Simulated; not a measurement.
# Sr2CdPb, PBE: a self-consistent calculation at fixed positions

Program: an electronic-structure code (development build), plane waves with its own PAW datasets. The cell is a known structure type with other elements put in, then strained and with its atoms displaced. It was generated, and needn't be a real material.

## Input

Lengths are in Å, energies in eV and positions fractional. Keys for the starting density, mixing and convergence are left out.

```yaml
crystal:
  lattice:
    - [-0.061169, 3.908021, 3.99298]
    - [3.638951, 0.114802, 3.817008]
    - [3.840971, 3.934071, -0.087219]
  atoms:
    - { symbol: Sr, position: [0.518682, 0.486716, 0.494883] }
    - { symbol: Cd, position: [0.726988, 0.785506, 0.730791] }
    - { symbol: Pb, position: [0.009044, 0.98982, 0.989844] }
    - { symbol: Sr, position: [0.256486, 0.2386, 0.24549] }
kpoints:
  mp_grid: { grid: [4, 4, 4], shift: [0.0, 0.5, 0.0] }
magnetization:
  spin_polarized: false
scf:
  occupations: { method: fermi_dirac }
  lower_state_search: "off"
hamiltonian:
  pseudopotentials: { kind: paw }
  xc: pbe
basis:
  ecutwfc: 420
```

## Result

- Free energy: -27249.3694 eV per cell, -6812.3424 eV per atom (its zero depends on the PAW datasets)
- Energy extrapolated to zero smearing: -27249.3060 eV per cell
- Valence electrons: 54
- k-points at the start of the run: 32
- Spin: not polarised

Electrons near each atom are the smooth valence density's integral over a sphere (radii in Å: Sr 1.40, Cd 1.40, Pb 1.40). The spheres may overlap, only waves up to 11 Å⁻¹ are summed, and the values aren't ionic charges.

| Atom | Electrons |
|---|---|
| Sr 1 | 8.14 |
| Cd 2 | 18.77 |
| Pb 3 | 12.12 |
| Sr 4 | 8.15 |

Long-wave Fourier components of the smooth valence density, as its integral over the cell times exp(-iG·r), in electrons:

| h k l | d, Å | Re | Im |
|---|---|---|---|
| 0 0 1 | 4.578 | 1.90 | 10.2 |
| 1 0 0 | 4.531 | 1.10 | 9.93 |
| 1 1 1 | 4.440 | 4.01 | -9.13 |
| 0 1 0 | 4.265 | 7.75 | 9.54 |
| 1 1 0 | 3.941 | -6.11 | 0.93 |
| 1 0 1 | 3.861 | -5.62 | -4.47 |
| 0 1 1 | 3.762 | -6.14 | 2.85 |
| 1 0 -1 | 2.820 | 28.2 | -1.46 |
| 2 1 1 | 2.792 | 27.8 | 2.05 |
| 1 1 2 | 2.747 | 27.3 | 3.44 |
| 0 1 -1 | 2.724 | 26.5 | -3.86 |
| 1 -1 0 | 2.645 | 25.4 | 2.43 |
| 1 2 1 | 2.632 | 25.9 | -0.53 |
| 2 1 0 | 2.417 | 3.10 | -7.62 |

This state isn't known to be the ground state.
